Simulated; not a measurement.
# KCd4As3Ba2P2Ag2, r2SCAN: a self-consistent calculation at fixed positions

Program: an electronic-structure code (development build), plane waves with its own PAW datasets. The cell is a stack of two films. It was generated, and needn't be a real material.

## Input

Lengths are in Å, energies in eV and positions fractional. Keys for the starting density, mixing and convergence are left out.

```yaml
crystal:
  lattice:
    - [4.477348, -0.027037, -0.028228]
    - [-0.05891, 9.626848, 0.006117]
    - [-0.057136, 0.005682, 9.13475]
  atoms:
    - { symbol: K, position: [0.067787, 0.901947, 0.132432] }
    - { symbol: Cd, position: [0.569373, 0.567549, 0.136298] }
    - { symbol: Cd, position: [0.073511, 0.565068, 0.402348] }
    - { symbol: Cd, position: [0.579315, 0.23706, 0.127933] }
    - { symbol: Cd, position: [0.07375, 0.239267, 0.402943] }
    - { symbol: As, position: [0.56339, 0.703587, 0.39602] }
    - { symbol: As, position: [0.571637, 0.100521, 0.400811] }
    - { symbol: As, position: [0.083306, 0.414358, 0.135365] }
    - { symbol: Ba, position: [0.241976, 0.885674, 0.771189] }
    - { symbol: Ba, position: [0.227502, 0.389088, 0.76672] }
    - { symbol: P, position: [0.738162, 0.140612, 0.90219] }
    - { symbol: P, position: [0.742942, 0.63158, 0.647263] }
    - { symbol: Ag, position: [0.75847, 0.640783, 0.904404] }
    - { symbol: Ag, position: [0.746806, 0.13946, 0.647639] }
kpoints:
  mp_grid: { grid: [4, 2, 2], shift: [0.5, 0.5, 0.5] }
magnetization:
  spin_polarized: false
scf:
  occupations: { method: cold, width: 0.0251 }
  lower_state_search: "off"
hamiltonian:
  pseudopotentials: { kind: paw }
  xc: r2scan
basis:
  ecutwfc: 500
```

## Result

- Free energy: -77867.3531 eV per cell, -5561.9538 eV per atom (its zero depends on the PAW datasets)
- Energy extrapolated to zero smearing: -77867.3531 eV per cell
- Valence electrons: 202
- k-points at the start of the run: 8
- Spin: not polarised

Electrons near each atom are the smooth valence density's integral over a sphere (radii in Å: K 1.40, Cd 1.40, As 1.40, Ba 1.40, P 1.39, Ag 1.40). The spheres may overlap, only waves up to 11 Å⁻¹ are summed, and the values aren't ionic charges.

| Atom | Electrons |
|---|---|
| K 1 | 7.82 |
| Cd 2 | 18.93 |
| Cd 3 | 18.79 |
| Cd 4 | 18.78 |
| Cd 5 | 18.78 |
| As 6 | 14.07 |
| As 7 | 14.13 |
| As 8 | 14.10 |
| Ba 9 | 7.32 |
| Ba 10 | 7.34 |
| P 11 | 4.59 |
| P 12 | 4.49 |
| Ag 13 | 18.28 |
| Ag 14 | 18.28 |

Long-wave Fourier components of the smooth valence density, as its integral over the cell times exp(-iG·r), in electrons:

| h k l | d, Å | Re | Im |
|---|---|---|---|
| 0 1 0 | 9.626 | -30.4 | -19.9 |
| 0 0 1 | 9.134 | -6.33 | -35.6 |
| 0 1 1 | 6.630 | -28.2 | 32.8 |
| 0 1 -1 | 6.622 | -8.35 | -11.9 |
| 0 2 0 | 4.813 | -14.3 | -57.7 |
| 0 0 2 | 4.567 | 3.42 | 5.63 |
| 1 0 0 | 4.477 | -4.59 | 27.8 |
| 0 2 1 | 4.260 | 6.07 | 26.1 |
| 0 2 -1 | 4.256 | 12.5 | 23.0 |
| 0 1 2 | 4.128 | -29.3 | 0.78 |
| 0 1 -2 | 4.124 | 20.8 | 6.27 |
| 1 -1 0 | 4.078 | -8.65 | 12.7 |
| 1 1 0 | 4.041 | -13.2 | 0.41 |
| 1 0 -1 | 4.040 | -0.83 | 4.02 |

This state isn't known to be the ground state.
